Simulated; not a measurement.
# Ni3TmSi2C, r2SCAN: a self-consistent calculation at fixed positions

Program: an electronic-structure code (development build), plane waves with its own PAW datasets. The cell is a crystal's, with a point defect. It was generated, and needn't be a real material.

## Input

Lengths are in Å, energies in eV and positions fractional. Keys for the starting density, mixing and convergence are left out.

```yaml
crystal:
  lattice:
    - [2.930367, 5.068498, 0.008912]
    - [-2.935551, 5.071491, 0.007767]
    - [0.000632, 0.005311, 3.238723]
  atoms:
    - { symbol: Ni, position: [0.502149, 0.508697, 0.486482] }
    - { symbol: Ni, position: [0.50039, 0.001511, 0.495906] }
    - { symbol: Ni, position: [0.994355, 0.486774, 0.479569] }
    - { symbol: Tm, position: [0.98432, 0.01293, 0.979088] }
    - { symbol: Si, position: [0.323541, 0.335641, 0.013277] }
    - { symbol: Si, position: [0.650061, 0.671966, 0.9831] }
    - { symbol: C, position: [0.015503, 0.411456, 0.002274] }
kpoints:
  mp_grid: { grid: [4, 4, 6], shift: [0.0, 0.5, 0.0] }
magnetization:
  spin_polarized: false
scf:
  occupations: { method: fermi_dirac }
  lower_state_search: standard
hamiltonian:
  pseudopotentials: { kind: paw }
  xc: r2scan
total_charge: 2
basis:
  ecutwfc: 500
```

## Result

- Free energy: -32013.8160 eV per cell, -4573.4023 eV per atom (its zero depends on the PAW datasets)
- Energy extrapolated to zero smearing: -32013.6041 eV per cell
- Valence electrons: 87
- k-points at the start of the run: 48
- Spin: not polarised

Electrons near each atom are the smooth valence density's integral over a sphere (radii in Å: Ni 1.38, Tm 1.40, Si 1.40, C 1.06). The spheres may overlap, only waves up to 11 Å⁻¹ are summed, and the values aren't ionic charges.

| Atom | Electrons |
|---|---|
| Ni 1 | 17.67 |
| Ni 2 | 17.64 |
| Ni 3 | 19.11 |
| Tm 4 | 20.55 |
| Si 5 | 4.23 |
| Si 6 | 3.79 |
| C 7 | 4.76 |

Long-wave Fourier components of the smooth valence density, as its integral over the cell times exp(-iG·r), in electrons:

| h k l | d, Å | Re | Im |
|---|---|---|---|
| 0 1 0 | 5.080 | -1.96 | -3.91 |
| 1 0 0 | 5.075 | 3.86 | 2.22 |
| 1 1 0 | 5.070 | -2.04 | -4.12 |
| 0 0 1 | 3.239 | -20.7 | -1.25 |
| 1 -1 0 | 2.933 | 1.82 | 5.64 |
| 1 2 0 | 2.930 | 4.93 | 5.76 |
| 2 1 0 | 2.927 | 1.78 | 0.07 |
| 1 1 1 | 2.733 | 24.8 | 4.35 |
| 1 0 1 | 2.733 | 28.9 | 2.13 |
| 0 1 1 | 2.732 | 24.8 | 2.49 |
| 0 1 -1 | 2.729 | 25.0 | -6.35 |
| 1 0 -1 | 2.728 | 29.4 | -1.19 |
| 1 1 -1 | 2.725 | 25.1 | -1.40 |
| 0 2 0 | 2.540 | 51.2 | 0.00 |

This state isn't known to be the ground state.
